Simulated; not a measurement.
# Ca4Au4Pb2, r2SCAN: a self-consistent calculation at fixed positions

Program: an electronic-structure code (development build), plane waves with its own PAW datasets. The cell is strained, with displaced atoms. It was generated, and needn't be a real material.

## Input

Lengths are in Å, energies in eV and positions fractional. Keys for the starting density, mixing and convergence are left out.

```yaml
crystal:
  lattice:
    - [8.148814, 0.046644, -0.0376]
    - [0.046644, 8.020442, 0.005155]
    - [-0.017894, 0.002453, 3.901074]
  atoms:
    - { symbol: Ca, position: [0.177938, 0.671832, 0.510703] }
    - { symbol: Ca, position: [0.330928, 0.171455, 0.484618] }
    - { symbol: Ca, position: [0.828084, 0.332115, 0.486514] }
    - { symbol: Ca, position: [0.674646, 0.819615, 0.508158] }
    - { symbol: Au, position: [0.629406, 0.117736, 0.011072] }
    - { symbol: Au, position: [0.877088, 0.623502, 0.992814] }
    - { symbol: Au, position: [0.373873, 0.881845, 0.993071] }
    - { symbol: Au, position: [0.12, 0.379516, 0.001025] }
    - { symbol: Pb, position: [0.998882, 0.993847, 0.985505] }
    - { symbol: Pb, position: [0.497525, 0.503942, 0.005082] }
kpoints:
  mp_grid: { grid: [3, 3, 5], shift: [0.5, 0.0, 0.5] }
magnetization:
  spin_polarized: false
scf:
  occupations: { method: gaussian, width: 0.0717 }
  lower_state_search: "off"
hamiltonian:
  pseudopotentials: { kind: paw }
  xc: r2scan
basis:
  ecutwfc: 500
```

## Result

- Free energy: -83790.2769 eV per cell, -8379.0277 eV per atom (its zero depends on the PAW datasets)
- Energy extrapolated to zero smearing: -83790.2735 eV per cell
- Valence electrons: 144
- k-points at the start of the run: 23
- Spin: not polarised

Electrons near each atom are the smooth valence density's integral over a sphere (radii in Å: Ca 1.40, Au 1.40, Pb 1.40). The spheres may overlap, only waves up to 11 Å⁻¹ are summed, and the values aren't ionic charges.

| Atom | Electrons |
|---|---|
| Ca 1 | 8.41 |
| Ca 2 | 8.41 |
| Ca 3 | 8.41 |
| Ca 4 | 8.42 |
| Au 5 | 17.88 |
| Au 6 | 17.91 |
| Au 7 | 17.90 |
| Au 8 | 17.90 |
| Pb 9 | 12.01 |
| Pb 10 | 12.02 |

Long-wave Fourier components of the smooth valence density, as its integral over the cell times exp(-iG·r), in electrons:

| h k l | d, Å | Re | Im |
|---|---|---|---|
| 1 0 0 | 8.148 | 0.68 | 0.38 |
| 0 1 0 | 8.020 | 0.01 | 1.41 |
| 1 1 0 | 5.749 | -18.0 | -0.02 |
| 1 -1 0 | 5.683 | -18.1 | 0.14 |
| 2 0 0 | 4.074 | 3.97 | 1.05 |
| 0 2 0 | 4.010 | 7.41 | -0.02 |
| 0 0 1 | 3.901 | 48.8 | 0.31 |
| 2 1 0 | 3.649 | -19.7 | -0.10 |
| 2 -1 0 | 3.615 | 17.3 | 0.36 |
| 1 2 0 | 3.615 | 19.0 | 1.07 |
| 1 -2 0 | 3.582 | -19.8 | -2.33 |
| 1 0 -1 | 3.531 | 0.30 | -1.50 |
| 0 1 1 | 3.510 | -2.39 | 0.84 |
| 0 1 -1 | 3.506 | 4.03 | 0.13 |

This state isn't known to be the ground state.
